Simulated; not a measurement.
# CsHgI3, ωPBEh: a self-consistent calculation at fixed positions

Program: an electronic-structure code (development build), plane waves with its own PAW datasets. The cell is a known structure type with other elements put in, then strained and with its atoms displaced. It was generated, and needn't be a real material.

## Input

Lengths are in Å, energies in eV and positions fractional. Keys for the starting density, mixing and convergence are left out.

```yaml
crystal:
  lattice:
    - [5.915567, 0.033232, 0.035746]
    - [0.033232, 6.116574, -0.089973]
    - [0.035746, -0.089973, 5.848613]
  atoms:
    - { symbol: Cs, position: [0.981746, 0.93566, 0.984364] }
    - { symbol: Hg, position: [0.531708, 0.5821, 0.464299] }
    - { symbol: I, position: [0.989178, 0.538511, 0.434736] }
    - { symbol: I, position: [0.475506, 0.996528, 0.503222] }
    - { symbol: I, position: [0.481097, 0.520838, 0.977322] }
kpoints:
  mp_grid: { grid: [2, 2, 2], shift: [0, 0, 0] }
magnetization:
  spin_polarized: false
scf:
  occupations: { method: cold, width: 0.0496 }
hamiltonian:
  pseudopotentials: { kind: paw }
  xc: wpbeh
basis:
  ecutwfc: 420
```

## Result

The hybrid ran on the mesh above. Its free energy and density were then corrected to a 3×3×3 mesh, by adding the change that a PBE run showed between the two meshes.

- Free energy: -42021.7440 eV per cell, -8404.3488 eV per atom (its zero depends on the PAW datasets)
- Valence electrons: 80
- k-points at the start of the run: 8
- Spin: not polarised

Electrons near each atom are the smooth valence density's integral over a sphere (radii in Å: Cs 1.40, Hg 1.40, I 1.40). The spheres may overlap, only waves up to 11 Å⁻¹ are summed, and the values aren't ionic charges.

| Atom | Electrons |
|---|---|
| Cs 1 | 6.67 |
| Hg 2 | 18.57 |
| I 3 | 15.15 |
| I 4 | 15.15 |
| I 5 | 15.14 |

Long-wave Fourier components of the smooth valence density, as its integral over the cell times exp(-iG·r), in electrons:

| h k l | d, Å | Re | Im |
|---|---|---|---|
| 0 1 0 | 6.114 | -23.5 | 17.1 |
| 1 0 0 | 5.915 | -25.0 | 1.20 |
| 0 0 1 | 5.846 | -23.9 | -6.66 |
| 0 1 -1 | 4.291 | 1.09 | -13.9 |
| 1 1 0 | 4.276 | 3.48 | -7.92 |
| 1 -1 0 | 4.227 | 6.84 | 0.96 |
| 1 0 1 | 4.184 | 8.97 | -6.10 |
| 0 1 1 | 4.163 | 5.94 | -0.14 |
| 1 0 -1 | 4.133 | 6.44 | 0.53 |
| 1 -1 1 | 3.475 | 22.2 | 5.21 |
| 1 1 -1 | 3.471 | 27.2 | 7.01 |
| 1 1 1 | 3.431 | 24.2 | 14.6 |
| 1 -1 -1 | 3.378 | 23.0 | -0.90 |
| 0 2 0 | 3.057 | 37.9 | -15.7 |

This state isn't known to be the ground state.
